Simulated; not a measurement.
# Cr4Si2O8, PBE +U: a self-consistent calculation at fixed positions

Program: an electronic-structure code (development build), plane waves with its own PAW datasets. The cell is strained, with displaced atoms. It was generated, and needn't be a real material.

## Input

Lengths are in Å, energies in eV and positions fractional. Keys for the starting density, mixing and convergence are left out.

```yaml
crystal:
  lattice:
    - [-2.830535, 0.011199, 4.759171]
    - [2.801791, 0.021531, 4.742075]
    - [2.826281, 5.579339, 0.010515]
  atoms:
    - { symbol: Cr, position: [0.465093, 0.506872, 0.242027] }
    - { symbol: Cr, position: [0.76508, 0.738257, 0.256845] }
    - { symbol: Cr, position: [0.521263, 0.518418, 0.737375] }
    - { symbol: Cr, position: [0.231709, 0.246427, 0.752694] }
    - { symbol: Si, position: [0.14726, 0.148966, 0.258356] }
    - { symbol: Si, position: [0.879461, 0.882975, 0.740518] }
    - { symbol: O, position: [0.320052, 0.152149, 0.101245] }
    - { symbol: O, position: [0.148667, 0.307622, 0.408768] }
    - { symbol: O, position: [0.260553, 0.780086, 0.401955] }
    - { symbol: O, position: [0.752952, 0.254148, 0.087969] }
    - { symbol: O, position: [0.673249, 0.858352, 0.883979] }
    - { symbol: O, position: [0.866524, 0.677038, 0.608942] }
    - { symbol: O, position: [0.742396, 0.222223, 0.60127] }
    - { symbol: O, position: [0.214743, 0.742577, 0.898761] }
kpoints:
  mp_grid: { grid: [4, 4, 3], shift: [0.5, 0.5, 0.5] }
magnetization:
  spin_polarized: true
scf:
  occupations: { method: fermi_dirac }
hamiltonian:
  pseudopotentials: { kind: paw }
  xc: pbe
  hubbard:
    projectors: all-electron-ortho-atomic
    sites: [{ species: Cr, l: d, u_eff: 3.99 }]
basis:
  ecutwfc: 420
```

## Result

- Free energy: -19320.6804 eV per cell, -1380.0486 eV per atom (its zero depends on the PAW datasets)
- Energy extrapolated to zero smearing: -19320.6804 eV per cell
- Valence electrons: 112
- k-points at the start of the run: 24
- Spin: collinear
- Total spin moment of the cell: about 0.0 μB

Electrons near each atom are the smooth valence density's integral over a sphere (radii in Å: Cr 1.40, Si 1.40, O 0.95). The spheres may overlap, only waves up to 11 Å⁻¹ are summed, and the values aren't ionic charges. The spin moments are the program's own, from other spheres that don't overlap.

| Atom | Electrons | Spin moment, μB |
|---|---|---|
| Cr 1 | 13.47 | 2.93 |
| Cr 2 | 13.24 | -3.06 |
| Cr 3 | 13.53 | -2.93 |
| Cr 4 | 13.45 | 3.02 |
| Si 5 | 7.72 | 0.00 |
| Si 6 | 8.26 | 0.00 |
| O 7 | 5.95 | 0.01 |
| O 8 | 6.06 | 0.01 |
| O 9 | 5.85 | -0.01 |
| O 10 | 5.71 | -0.01 |
| O 11 | 5.85 | 0.00 |
| O 12 | 5.94 | -0.01 |
| O 13 | 5.95 | 0.01 |
| O 14 | 5.94 | 0.01 |

Long-wave Fourier components of the smooth valence density, as its integral over the cell times exp(-iG·r), in electrons:

| h k l | d, Å | Re | Im |
|---|---|---|---|
| 0 0 1 | 5.574 | -1.05 | 1.43 |
| 1 1 0 | 4.750 | -0.64 | -0.92 |
| 1 0 0 | 4.454 | -14.6 | -1.38 |
| 1 0 -1 | 4.453 | -11.7 | -1.56 |
| 0 1 1 | 4.444 | 14.6 | 0.29 |
| 0 1 0 | 4.423 | -16.7 | 1.09 |
| 1 1 1 | 3.628 | -1.65 | 1.37 |
| 1 1 -1 | 3.603 | 2.46 | 1.43 |
| 0 1 2 | 2.955 | 2.01 | -0.30 |
| 1 0 1 | 2.952 | -1.83 | 0.71 |
| 1 0 -2 | 2.951 | 0.95 | -2.63 |
| 0 1 -1 | 2.936 | -1.57 | -1.72 |
| 1 -1 -1 | 2.816 | -0.53 | -0.13 |
| 0 0 2 | 2.787 | -26.9 | -1.13 |

This state isn't known to be the ground state.
